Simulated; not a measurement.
# Ge2Fe2O6, PBEsol: a self-consistent calculation at fixed positions

Program: an electronic-structure code (development build), plane waves with its own PAW datasets. The cell is a known structure type with other elements put in, at an estimated volume. It was generated, and needn't be a real material.

## Input

Lengths are in Å, energies in eV and positions fractional. Keys for the starting density, mixing and convergence are left out.

```yaml
crystal:
  lattice:
    - [5.13218912, 0.0, 0.0]
    - [-2.56609456, 4.44461829, 0.0]
    - [-2.56609456, 1.48153943, 4.25945862]
  atoms:
    - { symbol: Ge, position: [0.0, 0.0, 0.0] }
    - { symbol: Ge, position: [0.5, 0.5, 0.5] }
    - { symbol: Fe, position: [0.22153, 0.77847, 0.66459] }
    - { symbol: Fe, position: [0.72153, 0.27847, 0.16459] }
    - { symbol: O, position: [0.40139, 0.06401, 0.85957] }
    - { symbol: O, position: [0.93599, 0.47781, 0.85957] }
    - { symbol: O, position: [0.52219, 0.59861, 0.85957] }
    - { symbol: O, position: [0.43599, 0.09861, 0.35957] }
    - { symbol: O, position: [0.02219, 0.56401, 0.35957] }
    - { symbol: O, position: [0.90139, 0.97781, 0.35957] }
kpoints:
  mp_grid: { grid: [4, 4, 4], shift: [0.0, 0.0, 0.0] }
magnetization:
  spin_polarized: false
scf:
  occupations: { method: fermi_dirac }
hamiltonian:
  pseudopotentials: { kind: paw }
  xc: pbesol
basis:
  ecutwfc: 420
```

## Result

- Free energy: -20765.3380 eV per cell, -2076.5338 eV per atom (its zero depends on the PAW datasets)
- Energy extrapolated to zero smearing: -20765.2214 eV per cell
- Valence electrons: 96
- k-points at the start of the run: 13
- Spin: not polarised

Electrons near each atom are the smooth valence density's integral over a sphere (radii in Å: Ge 1.40, Fe 1.40, O 0.95). The spheres may overlap, only waves up to 11 Å⁻¹ are summed, and the values aren't ionic charges.

| Atom | Electrons |
|---|---|
| Ge 1 | 12.83 |
| Ge 2 | 12.83 |
| Fe 3 | 17.62 |
| Fe 4 | 17.62 |
| O 5 | 5.70 |
| O 6 | 5.70 |
| O 7 | 5.70 |
| O 8 | 5.70 |
| O 9 | 5.70 |
| O 10 | 5.70 |

Long-wave Fourier components of the smooth valence density, as its integral over the cell times exp(-iG·r), in electrons:

| h k l | d, Å | Re | Im |
|---|---|---|---|
| 0 1 1 | 3.649 | -8.14 | -15.0 |
| 1 -1 0 | 3.649 | -8.14 | -15.0 |
| 1 0 -1 | 3.649 | -8.14 | 15.0 |
| 1 0 1 | 2.594 | 29.0 | 7.94 |
| 1 -1 -2 | 2.594 | 29.0 | -7.94 |
| 0 1 -1 | 2.594 | 29.0 | -7.94 |
| 2 -1 -1 | 2.566 | 29.3 | 0.00 |
| 1 1 0 | 2.566 | 29.3 | 0.00 |
| 1 -2 -1 | 2.566 | 29.3 | 0.00 |
| 1 1 1 | 2.198 | 7.44 | -6.07 |
| 1 1 -1 | 2.198 | -7.44 | -6.07 |
| 1 -2 0 | 2.198 | 7.44 | -6.07 |
| 1 -2 -2 | 2.198 | -7.44 | -6.07 |
| 2 -1 0 | 2.198 | -7.44 | 6.07 |

This state isn't known to be the ground state.
